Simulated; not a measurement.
# SnScNi2, PBE: a self-consistent calculation at fixed positions

Program: an electronic-structure code (development build), plane waves with its own PAW datasets. The cell is strained, with displaced atoms. It was generated, and needn't be a real material.

## Input

Lengths are in Å, energies in eV and positions fractional. Keys for the starting density, mixing and convergence are left out.

```yaml
crystal:
  lattice:
    - [0.082615, 3.123968, 3.038178]
    - [3.145954, 0.051396, 3.069396]
    - [3.200928, 3.210161, -0.003578]
  atoms:
    - { symbol: Sn, position: [0.996999, 0.007036, 0.010453] }
    - { symbol: Sc, position: [0.533815, 0.502751, 0.488859] }
    - { symbol: Ni, position: [0.23811, 0.232922, 0.258649] }
    - { symbol: Ni, position: [0.735869, 0.758322, 0.689391] }
kpoints:
  mp_grid: { grid: [5, 5, 5], shift: [0.0, 0.0, 0.0] }
magnetization:
  spin_polarized: false
scf:
  occupations: { method: fermi_dirac }
  lower_state_search: "off"
hamiltonian:
  pseudopotentials: { kind: paw }
  xc: pbe
basis:
  ecutwfc: 420
```

## Result

- Free energy: -19841.2729 eV per cell, -4960.3182 eV per atom (its zero depends on the PAW datasets)
- Energy extrapolated to zero smearing: -19841.2289 eV per cell
- Valence electrons: 61
- k-points at the start of the run: 63
- Spin: not polarised

Electrons near each atom are the smooth valence density's integral over a sphere (radii in Å: Sn 1.40, Sc 1.40, Ni 1.38). The spheres may overlap, only waves up to 11 Å⁻¹ are summed, and the values aren't ionic charges.

| Atom | Electrons |
|---|---|
| Sn 1 | 12.55 |
| Sc 2 | 9.83 |
| Ni 3 | 17.75 |
| Ni 4 | 17.81 |

Long-wave Fourier components of the smooth valence density, as the integral over the cell of the density times exp(-iG·r), in electrons:

| h k l | d, Å | Re | Im |
|---|---|---|---|
| 0 0 1 | 3.644 | -4.23 | -2.18 |
| 1 1 1 | 3.638 | 6.29 | 1.49 |
| 0 1 0 | 3.562 | 4.42 | -0.22 |
| 1 0 0 | 3.514 | 2.02 | 1.69 |
| 1 0 1 | 3.139 | -11.4 | -7.99 |
| 0 1 1 | 3.130 | -12.1 | -5.85 |
| 1 1 0 | 3.055 | -12.8 | -4.71 |
| 1 1 2 | 2.267 | 30.3 | 7.76 |
| 0 1 -1 | 2.202 | 31.9 | -3.21 |
| 1 2 1 | 2.196 | 31.8 | 5.08 |
| 2 1 1 | 2.177 | 30.7 | 5.64 |
| 1 0 -1 | 2.176 | 32.0 | -2.56 |
| 1 -1 0 | 2.169 | 32.4 | 0.71 |
| 1 0 2 | 1.915 | 8.96 | 3.18 |

This state isn't known to be the ground state. Spin polarisation was switched off, and a magnetic state may lie much lower.
